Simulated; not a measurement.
# CaPb2Ge2, PBE: a self-consistent calculation at fixed positions

Program: an electronic-structure code (development build), plane waves with its own PAW datasets. The cell is a known structure type with other elements put in, then strained and with its atoms displaced. It was generated, and needn't be a real material.

## Input

Lengths are in Å, energies in eV and positions fractional. Keys for the starting density, mixing and convergence are left out.

```yaml
crystal:
  lattice:
    - [4.546032, -0.042221, -0.083136]
    - [-2.30958, 4.12956, 0.00491]
    - [-0.142878, -0.072747, 7.697243]
  atoms:
    - { symbol: Ca, position: [0.018582, 0.997696, 0.000899] }
    - { symbol: Pb, position: [0.345629, 0.661925, 0.646662] }
    - { symbol: Pb, position: [0.684568, 0.325616, 0.388321] }
    - { symbol: Ge, position: [0.340311, 0.651811, 0.254369] }
    - { symbol: Ge, position: [0.679026, 0.312706, 0.750341] }
kpoints:
  mp_grid: { grid: [5, 5, 3], shift: [0.5, 0.0, 0.0] }
magnetization:
  spin_polarized: false
scf:
  occupations: { method: fermi_dirac }
  lower_state_search: "off"
hamiltonian:
  pseudopotentials: { kind: paw }
  xc: pbe
basis:
  ecutwfc: 420
```

## Result

- Free energy: -34219.8334 eV per cell, -6843.9667 eV per atom (its zero depends on the PAW datasets)
- Energy extrapolated to zero smearing: -34219.8086 eV per cell
- Valence electrons: 66
- k-points at the start of the run: 38
- Spin: not polarised

Electrons near each atom are the smooth valence density's integral over a sphere (radii in Å: Ca 1.40, Pb 1.40, Ge 1.40). The spheres may overlap, only waves up to 11 Å⁻¹ are summed, and the values aren't ionic charges.

| Atom | Electrons |
|---|---|
| Ca 1 | 8.30 |
| Pb 2 | 12.10 |
| Pb 3 | 12.08 |
| Ge 4 | 12.81 |
| Ge 5 | 12.92 |

Long-wave Fourier components of the smooth valence density, as its integral over the cell times exp(-iG·r), in electrons:

| h k l | d, Å | Re | Im |
|---|---|---|---|
| 0 0 1 | 7.692 | -8.62 | 1.84 |
| 0 1 0 | 4.107 | -13.5 | -1.51 |
| 1 -1 0 | 4.008 | -14.9 | 2.48 |
| 1 0 0 | 3.945 | -13.2 | 0.74 |
| 0 0 2 | 3.846 | -16.3 | 0.80 |
| 0 1 -1 | 3.652 | 5.03 | 0.35 |
| 0 1 1 | 3.595 | 19.8 | 2.22 |
| 1 -1 -1 | 3.589 | 5.83 | 1.59 |
| 1 0 -1 | 3.570 | 19.7 | -1.63 |
| 1 -1 1 | 3.520 | 19.5 | -3.12 |
| 1 0 1 | 3.453 | 4.22 | -2.74 |
| 0 1 -2 | 2.834 | 3.12 | -1.57 |
| 1 0 -2 | 2.812 | 26.3 | 0.71 |
| 1 -1 -2 | 2.808 | 3.88 | -3.05 |

This state isn't known to be the ground state.
